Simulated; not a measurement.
# InP2O8Ba, r2SCAN: a self-consistent calculation at fixed positions

Program: an electronic-structure code (development build), plane waves with its own PAW datasets. The cell is a known structure type with other elements put in, at an estimated volume. It was generated, and needn't be a real material.

## Input

Lengths are in Å, energies in eV and positions fractional. Keys for the starting density, mixing and convergence are left out.

```yaml
crystal:
  lattice:
    - [4.66745, 0.0, 0.0]
    - [-2.333725, 4.042134, 0.0]
    - [0.0, 0.0, 8.925485]
  atoms:
    - { symbol: In, position: [0.0, 0.0, 0.5] }
    - { symbol: P, position: [0.33333, 0.66667, 0.6881] }
    - { symbol: P, position: [0.66667, 0.33333, 0.3119] }
    - { symbol: O, position: [0.33333, 0.66667, 0.848] }
    - { symbol: O, position: [0.66667, 0.33333, 0.152] }
    - { symbol: O, position: [0.351, 0.056, 0.3754] }
    - { symbol: O, position: [0.944, 0.295, 0.3754] }
    - { symbol: O, position: [0.705, 0.649, 0.3754] }
    - { symbol: O, position: [0.649, 0.944, 0.6246] }
    - { symbol: O, position: [0.056, 0.705, 0.6246] }
    - { symbol: O, position: [0.295, 0.351, 0.6246] }
    - { symbol: Ba, position: [0.0, 0.0, 0.0] }
kpoints:
  mp_grid: { grid: [5, 5, 2], shift: [0.0, 0.0, 0.0] }
magnetization:
  spin_polarized: false
scf:
  occupations: { method: fermi_dirac }
  lower_state_search: "off"
hamiltonian:
  pseudopotentials: { kind: paw }
  xc: r2scan
basis:
  ecutwfc: 500
```

## Result

- Free energy: -17645.9542 eV per cell, -1470.4962 eV per atom (its zero depends on the PAW datasets)
- Energy extrapolated to zero smearing: -17645.8843 eV per cell
- Valence electrons: 81
- k-points at the start of the run: 10
- Spin: not polarised

Electrons near each atom are the smooth valence density's integral over a sphere (radii in Å: In 1.40, P 1.39, O 0.95, Ba 1.40). The spheres may overlap, only waves up to 11 Å⁻¹ are summed, and the values aren't ionic charges.

| Atom | Electrons |
|---|---|
| In 1 | 13.30 |
| P 2 | 11.02 |
| P 3 | 11.02 |
| O 4 | 6.03 |
| O 5 | 6.03 |
| O 6 | 6.05 |
| O 7 | 6.05 |
| O 8 | 6.05 |
| O 9 | 6.05 |
| O 10 | 6.05 |
| O 11 | 6.05 |
| Ba 12 | 7.23 |

Long-wave Fourier components of the smooth valence density, as its integral over the cell times exp(-iG·r), in electrons:

| h k l | d, Å | Re | Im |
|---|---|---|---|
| 0 0 1 | 8.925 | -25.1 | 0.00 |
| 0 0 2 | 4.463 | 7.83 | 0.00 |
| 0 1 0 | 4.042 | 7.25 | 0.00 |
| 1 0 0 | 4.042 | 7.25 | 0.00 |
| 1 -1 0 | 4.042 | 7.25 | 0.00 |
| 0 1 1 | 3.682 | -20.9 | 0.00 |
| 0 1 -1 | 3.682 | 7.61 | 0.00 |
| 1 0 1 | 3.682 | 7.61 | 0.00 |
| 1 0 -1 | 3.682 | -20.9 | 0.00 |
| 1 -1 1 | 3.682 | -20.9 | 0.00 |
| 1 -1 -1 | 3.682 | 7.61 | 0.00 |
| 0 1 2 | 2.996 | 12.2 | 0.00 |
| 0 1 -2 | 2.996 | 14.7 | 0.00 |
| 1 0 2 | 2.996 | 14.7 | 0.00 |

This state isn't known to be the ground state.
